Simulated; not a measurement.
# Mg4Li4N4, PBE: a self-consistent calculation at fixed positions

Program: an electronic-structure code (development build), plane waves with its own PAW datasets. The cell matches entry 1526992 of the Crystallography Open Database, at 1.023 times its volume per atom.

## Input

Lengths are in Å, energies in eV and positions fractional. Keys for the starting density, mixing and convergence are left out.

```yaml
crystal:
  lattice:
    - [7.213541, 0.0, 0.0]
    - [0.0, 3.533825, 0.0]
    - [0.0, 0.0, 5.052723]
  atoms:
    - { symbol: Mg, position: [0.1442, 0.25, 0.0203] }
    - { symbol: Mg, position: [0.3558, 0.75, 0.5203] }
    - { symbol: Mg, position: [0.6442, 0.25, 0.4797] }
    - { symbol: Mg, position: [0.8558, 0.75, 0.9797] }
    - { symbol: Li, position: [0.0948, 0.25, 0.5281] }
    - { symbol: Li, position: [0.4052, 0.75, 0.0281] }
    - { symbol: Li, position: [0.5948, 0.25, 0.9719] }
    - { symbol: Li, position: [0.9052, 0.75, 0.4719] }
    - { symbol: "N", position: [0.3792, 0.25, 0.269] }
    - { symbol: "N", position: [0.1208, 0.75, 0.769] }
    - { symbol: "N", position: [0.8792, 0.25, 0.231] }
    - { symbol: "N", position: [0.6208, 0.75, 0.731] }
kpoints:
  mp_grid: { grid: [3, 5, 4], shift: [0.0, 0.0, 0.0] }
magnetization:
  spin_polarized: false
scf:
  occupations: { method: tetrahedron }
  lower_state_search: "off"
hamiltonian:
  pseudopotentials: { kind: paw }
  xc: pbe
basis:
  ecutwfc: 420
```

## Result

- Free energy: -10057.5473 eV per cell, -838.1289 eV per atom (its zero depends on the PAW datasets)
- Valence electrons: 72
- k-points at the start of the run: 18
- Spin: not polarised

Electrons near each atom are the smooth valence density's integral over a sphere (radii in Å: Mg 1.40, Li 1.40, N 1.02). The spheres may overlap, only waves up to 11 Å⁻¹ are summed, and the values aren't ionic charges.

| Atom | Electrons |
|---|---|
| Mg 1 | 9.49 |
| Mg 2 | 9.49 |
| Mg 3 | 9.49 |
| Mg 4 | 9.49 |
| Li 5 | 3.30 |
| Li 6 | 3.30 |
| Li 7 | 3.30 |
| Li 8 | 3.30 |
| N 9 | 4.84 |
| N 10 | 4.84 |
| N 11 | 4.84 |
| N 12 | 4.84 |

Long-wave Fourier components of the smooth valence density, as its integral over the cell times exp(-iG·r), in electrons:

| h k l | d, Å | Re | Im |
|---|---|---|---|
| 1 0 1 | 4.138 | 14.0 | 0.00 |
| 1 0 -1 | 4.138 | 14.0 | 0.00 |
| 2 0 0 | 3.607 | -3.37 | 0.00 |
| 2 0 1 | 2.936 | 11.7 | 0.00 |
| 2 0 -1 | 2.936 | -11.7 | 0.00 |
| 0 1 1 | 2.896 | -16.0 | 0.00 |
| 0 1 -1 | 2.896 | 16.0 | 0.00 |
| 1 1 1 | 2.687 | -16.2 | 0.00 |
| 1 1 -1 | 2.687 | -16.2 | 0.00 |
| 1 -1 1 | 2.687 | 16.2 | 0.00 |
| 1 -1 -1 | 2.687 | 16.2 | 0.00 |
| 0 0 2 | 2.526 | 20.4 | 0.00 |
| 2 1 0 | 2.524 | -20.1 | 0.00 |
| 2 -1 0 | 2.524 | 20.1 | 0.00 |

This state isn't known to be the ground state.
